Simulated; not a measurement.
# V2Y2O8, PBE: a self-consistent calculation at fixed positions

Program: an electronic-structure code (development build), plane waves with its own PAW datasets. The cell is disordered. It was generated, and needn't be a real material.

## Input

Lengths are in Å, energies in eV and positions fractional. Keys for the starting density, mixing and convergence are left out.

```yaml
crystal:
  lattice:
    - [6.053352, 0.665294, -0.000603]
    - [0.237538, 5.663032, 0.491312]
    - [0.457601, 0.797651, 4.982242]
  atoms:
    - { symbol: V, position: [0.639594, 0.978097, 0.680563] }
    - { symbol: V, position: [0.861901, 0.526112, 0.571532] }
    - { symbol: "Y", position: [0.414601, 0.23376, 0.130277] }
    - { symbol: "Y", position: [0.147566, 0.79355, 0.027445] }
    - { symbol: O, position: [0.762439, 0.283759, 0.318643] }
    - { symbol: O, position: [0.856597, 0.506182, 0.038525] }
    - { symbol: O, position: [0.368323, 0.823944, 0.484667] }
    - { symbol: O, position: [0.842906, 0.168098, 0.92226] }
    - { symbol: O, position: [0.220216, 0.493666, 0.707036] }
    - { symbol: O, position: [0.023805, 0.121138, 0.300536] }
    - { symbol: O, position: [0.176636, 0.115816, 0.580256] }
    - { symbol: O, position: [0.76631, 0.928376, 0.243718] }
kpoints:
  mp_grid: { grid: [3, 4, 4], shift: [0.5, 0.5, 0.0] }
magnetization:
  spin_polarized: false
scf:
  occupations: { method: fermi_dirac }
  lower_state_search: "off"
hamiltonian:
  pseudopotentials: { kind: paw }
  xc: pbe
basis:
  ecutwfc: 420
```

## Result

- Free energy: -18044.3368 eV per cell, -1503.6947 eV per atom (its zero depends on the PAW datasets)
- Energy extrapolated to zero smearing: -18044.1235 eV per cell
- Valence electrons: 96
- k-points at the start of the run: 24
- Spin: not polarised

Electrons near each atom are the smooth valence density's integral over a sphere (radii in Å: V 1.40, Y 1.40, O 0.95). The spheres may overlap, only waves up to 11 Å⁻¹ are summed, and the values aren't ionic charges.

| Atom | Electrons |
|---|---|
| V 1 | 11.68 |
| V 2 | 11.59 |
| Y 3 | 8.75 |
| Y 4 | 8.69 |
| O 5 | 5.47 |
| O 6 | 5.41 |
| O 7 | 5.37 |
| O 8 | 5.44 |
| O 9 | 5.41 |
| O 10 | 5.42 |
| O 11 | 5.37 |
| O 12 | 5.45 |

Long-wave Fourier components of the smooth valence density, as its integral over the cell times exp(-iG·r), in electrons:

| h k l | d, Å | Re | Im |
|---|---|---|---|
| 1 0 0 | 6.005 | 10.6 | 10.6 |
| 0 1 0 | 5.470 | 9.25 | -7.12 |
| 0 0 1 | 4.898 | -6.20 | 0.58 |
| 1 1 0 | 4.330 | -5.58 | -1.07 |
| 0 1 1 | 4.163 | -7.42 | -6.66 |
| 1 0 1 | 3.939 | 3.32 | -4.43 |
| 1 -1 0 | 3.807 | -15.4 | 0.09 |
| 1 1 1 | 3.711 | 7.63 | 2.24 |
| 1 0 -1 | 3.667 | 0.87 | -0.20 |
| 0 1 -1 | 3.288 | 5.11 | 1.88 |
| 1 -1 -1 | 3.191 | 9.77 | 1.84 |
| 2 0 0 | 3.002 | -16.1 | 7.34 |
| 1 1 -1 | 2.919 | 11.5 | 21.9 |
| 1 -1 1 | 2.850 | -6.37 | -12.0 |

This state isn't known to be the ground state.
